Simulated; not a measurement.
# Ba2Cl2Si2F8, r2SCAN: a self-consistent calculation at fixed positions

Program: an electronic-structure code (development build), plane waves with its own PAW datasets. The cell is a known structure type with other elements put in, at an estimated volume. It was generated, and needn't be a real material.

## Input

Lengths are in Å, energies in eV and positions fractional. Keys for the starting density, mixing and convergence are left out.

```yaml
crystal:
  lattice:
    - [5.296337, 0.0, 0.0]
    - [0.0, 9.47323, 0.0]
    - [0.0, 0.0, 4.79588]
  atoms:
    - { symbol: Ba, position: [0.0, 0.70204, 0.9777] }
    - { symbol: Ba, position: [0.5, 0.29796, 0.4777] }
    - { symbol: Cl, position: [0.5, 0.51853, 0.9849] }
    - { symbol: Cl, position: [0.0, 0.48147, 0.4849] }
    - { symbol: Si, position: [0.5, 0.8673, 0.403] }
    - { symbol: Si, position: [0.0, 0.1327, 0.903] }
    - { symbol: F, position: [0.5, 0.8561, 0.1041] }
    - { symbol: F, position: [0.0, 0.1439, 0.6041] }
    - { symbol: F, position: [0.2811, 0.7988, 0.468] }
    - { symbol: F, position: [0.2189, 0.2012, 0.968] }
    - { symbol: F, position: [0.7189, 0.7988, 0.468] }
    - { symbol: F, position: [0.7811, 0.2012, 0.968] }
    - { symbol: F, position: [0.5, 0.0085, 0.477] }
    - { symbol: F, position: [0.0, 0.9915, 0.977] }
kpoints:
  mp_grid: { grid: [4, 2, 4], shift: [0.5, 0.5, 0.0] }
magnetization:
  spin_polarized: false
scf:
  occupations: { method: fermi_dirac }
  lower_state_search: "off"
hamiltonian:
  pseudopotentials: { kind: paw }
  xc: r2scan
basis:
  ecutwfc: 500
```

## Result

- Free energy: -21859.5920 eV per cell, -1561.3994 eV per atom (its zero depends on the PAW datasets)
- Energy extrapolated to zero smearing: -21859.5192 eV per cell
- Valence electrons: 98
- k-points at the start of the run: 6
- Spin: not polarised

Electrons near each atom are the smooth valence density's integral over a sphere (radii in Å: Ba 1.40, Cl 1.28, Si 1.40, F 0.96). The spheres may overlap, only waves up to 11 Å⁻¹ are summed, and the values aren't ionic charges.

| Atom | Electrons |
|---|---|
| Ba 1 | 7.35 |
| Ba 2 | 7.35 |
| Cl 3 | 6.26 |
| Cl 4 | 6.26 |
| Si 5 | 14.22 |
| Si 6 | 14.22 |
| F 7 | 6.98 |
| F 8 | 6.98 |
| F 9 | 7.02 |
| F 10 | 7.02 |
| F 11 | 7.02 |
| F 12 | 7.02 |
| F 13 | 7.00 |
| F 14 | 7.00 |

Long-wave Fourier components of the smooth valence density, as its integral over the cell times exp(-iG·r), in electrons:

| h k l | d, Å | Re | Im |
|---|---|---|---|
| 0 1 0 | 9.473 | 16.6 | 0.00 |
| 0 2 0 | 4.737 | -10.8 | 0.00 |
| 1 1 0 | 4.623 | 0.00 | -6.94 |
| 1 -1 0 | 4.623 | 0.00 | 6.94 |
| 0 1 1 | 4.279 | 10.5 | -5.30 |
| 0 1 -1 | 4.279 | -10.5 | -5.30 |
| 1 0 1 | 3.555 | 9.09 | 11.7 |
| 1 0 -1 | 3.555 | 9.09 | -11.7 |
| 1 2 0 | 3.531 | 0.00 | -18.5 |
| 1 -2 0 | 3.531 | 0.00 | 18.5 |
| 0 2 1 | 3.370 | 11.5 | -11.4 |
| 0 2 -1 | 3.370 | -11.5 | -11.4 |
| 1 1 1 | 3.328 | 13.9 | 7.59 |
| 1 1 -1 | 3.328 | 13.9 | -7.59 |

This state isn't known to be the ground state.
